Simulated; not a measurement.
# YOs2Si2, HSE06: a self-consistent calculation at fixed positions

Program: an electronic-structure code (development build), plane waves with its own PAW datasets. The cell is strained, with displaced atoms. It was generated, and needn't be a real material.

## Input

Lengths are in Å, energies in eV and positions fractional. Keys for the starting density, mixing and convergence are left out.

```yaml
crystal:
  lattice:
    - [-0.019502, 4.179231, 0.015862]
    - [4.170544, -0.019502, 0.058678]
    - [2.006768, 2.061279, -4.976936]
  atoms:
    - { symbol: "Y", position: [0.010925, 0.011329, 0.98781] }
    - { symbol: Os, position: [0.765856, 0.248428, 0.486361] }
    - { symbol: Os, position: [0.222648, 0.758454, 0.496928] }
    - { symbol: Si, position: [0.3693, 0.418675, 0.245329] }
    - { symbol: Si, position: [0.634728, 0.631666, 0.761066] }
kpoints:
  mp_grid: { grid: [3, 3, 2], shift: [0, 0, 0] }
magnetization:
  spin_polarized: false
scf:
  occupations: { method: fermi_dirac, width: 0.017 }
hamiltonian:
  pseudopotentials: { kind: paw }
  xc: hse06
basis:
  ecutwfc: 420
```

## Result

The hybrid ran on the mesh above. Its free energy and density were then corrected to a 5×5×4 mesh, by adding the change that a PBE run showed between the two meshes.

- Free energy: -27898.7412 eV per cell, -5579.7482 eV per atom (its zero depends on the PAW datasets)
- Valence electrons: 51
- k-points at the start of the run: 10
- Spin: not polarised

Electrons near each atom are the smooth valence density's integral over a sphere (radii in Å: Y 1.40, Os 1.40, Si 1.40). The spheres may overlap, only waves up to 11 Å⁻¹ are summed, and the values aren't ionic charges.

| Atom | Electrons |
|---|---|
| Y 1 | 8.77 |
| Os 2 | 15.01 |
| Os 3 | 15.07 |
| Si 4 | 4.04 |
| Si 5 | 3.88 |

Long-wave Fourier components of the smooth valence density, as its integral over the cell times exp(-iG·r), in electrons:

| h k l | d, Å | Re | Im |
|---|---|---|---|
| 0 0 1 | 5.013 | -17.7 | -0.76 |
| 0 1 0 | 3.888 | 4.50 | -0.02 |
| 1 0 0 | 3.868 | 7.28 | -0.33 |
| 1 0 1 | 3.847 | 1.51 | -0.06 |
| 0 1 1 | 3.812 | 2.82 | 0.41 |
| 1 -1 0 | 2.966 | -10.6 | -0.69 |
| 1 1 1 | 2.938 | -10.7 | -1.97 |
| 0 1 -1 | 2.644 | 5.23 | -0.78 |
| 1 0 -1 | 2.620 | 2.65 | -0.59 |
| 1 0 2 | 2.600 | 6.15 | 0.47 |
| 0 1 2 | 2.573 | 6.58 | 0.29 |
| 1 -1 1 | 2.569 | 19.4 | 2.00 |
| 1 1 0 | 2.563 | 19.2 | -0.34 |
| 1 -1 -1 | 2.537 | 18.5 | -0.27 |

This state isn't known to be the ground state.
